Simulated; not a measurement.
# HgO6H10, r2SCAN: a self-consistent calculation at fixed positions

Program: an electronic-structure code (development build), plane waves with its own PAW datasets. The system is an isolated atom, molecule or cluster in a periodic box.

## Input

Lengths are in Å, energies in eV and positions fractional. Keys for the starting density, mixing and convergence are left out.

```yaml
crystal:
  lattice:
    - [14.97243, 0.0, 0.0]
    - [0.0, 16.055658, 0.0]
    - [0.0, 0.0, 15.422048]
  atoms:
    - { symbol: Hg, position: [0.53545159, 0.499572008, 0.498701942] }
    - { symbol: O, position: [0.63809086, 0.482469739, 0.564304868] }
    - { symbol: O, position: [0.521523871, 0.379354123, 0.481533157] }
    - { symbol: H, position: [0.546759121, 0.345704793, 0.430040232] }
    - { symbol: H, position: [0.492219402, 0.337492194, 0.516910925] }
    - { symbol: O, position: [0.42404913, 0.521829005, 0.430950558] }
    - { symbol: H, position: [0.418125067, 0.529759176, 0.368375842] }
    - { symbol: H, position: [0.36190914, 0.523065516, 0.452513583] }
    - { symbol: O, position: [0.546397959, 0.621159946, 0.520041401] }
    - { symbol: H, position: [0.576653144, 0.662507806, 0.482766045] }
    - { symbol: H, position: [0.521478154, 0.654909449, 0.567194577] }
    - { symbol: O, position: [0.60480655, 0.510332006, 0.390972907] }
    - { symbol: H, position: [0.618681393, 0.465065649, 0.351357969] }
    - { symbol: H, position: [0.631855367, 0.560810953, 0.365882938] }
    - { symbol: O, position: [0.46395524, 0.490422044, 0.606483695] }
    - { symbol: H, position: [0.437153199, 0.438017633, 0.633468884] }
    - { symbol: H, position: [0.445695784, 0.536317533, 0.648642031] }
kpoints:
  mp_grid: { grid: [1, 1, 1], shift: [0.0, 0.0, 0.0] }
magnetization:
  spin_polarized: false
scf:
  occupations: { method: methfessel_paxton, width: 0.1223 }
  lower_state_search: "off"
hamiltonian:
  pseudopotentials: { kind: paw }
  xc: r2scan
basis:
  ecutwfc: 500
```

## Result

- Free energy: -17384.6765 eV per cell, -1022.6280 eV per atom (its zero depends on the PAW datasets)
- Energy extrapolated to zero smearing: -17384.6765 eV per cell
- Valence electrons: 66
- k-points at the start of the run: 1
- Spin: not polarised

Electrons near each atom are the smooth valence density's integral over a sphere (radii in Å: Hg 1.40, O 0.95, H 0.66). The spheres may overlap, only waves up to 11 Å⁻¹ are summed, and the values aren't ionic charges.

| Atom | Electrons |
|---|---|
| Hg 1 | 19.85 |
| O 2 | 5.60 |
| O 3 | 6.04 |
| H 4 | 0.90 |
| H 5 | 1.04 |
| O 6 | 6.06 |
| H 7 | 1.01 |
| H 8 | 0.99 |
| O 9 | 6.06 |
| H 10 | 1.00 |
| H 11 | 1.01 |
| O 12 | 6.08 |
| H 13 | 1.03 |
| H 14 | 1.00 |
| O 15 | 5.99 |
| H 16 | 0.92 |
| H 17 | 0.92 |

Long-wave Fourier components of the smooth valence density, as its integral over the cell times exp(-iG·r), in electrons:

| h k l | d, Å | Re | Im |
|---|---|---|---|
| 0 1 0 | 16.056 | -59.7 | 0.34 |
| 0 0 1 | 15.422 | -59.3 | -0.97 |
| 1 0 0 | 14.972 | -58.4 | 11.7 |
| 0 1 1 | 11.122 | 53.3 | 0.67 |
| 0 1 -1 | 11.122 | 53.4 | -1.20 |
| 1 1 0 | 10.950 | 52.3 | -10.7 |
| 1 -1 0 | 10.950 | 52.9 | -10.4 |
| 1 0 1 | 10.742 | 53.8 | -10.2 |
| 1 0 -1 | 10.742 | 51.8 | -11.2 |
| 1 1 1 | 8.928 | -47.7 | 9.02 |
| 1 1 -1 | 8.928 | -46.3 | 10.3 |
| 1 -1 1 | 8.928 | -48.7 | 9.16 |
| 1 -1 -1 | 8.928 | -46.4 | 9.73 |
| 0 2 0 | 8.028 | 45.1 | -0.63 |

This state isn't known to be the ground state.
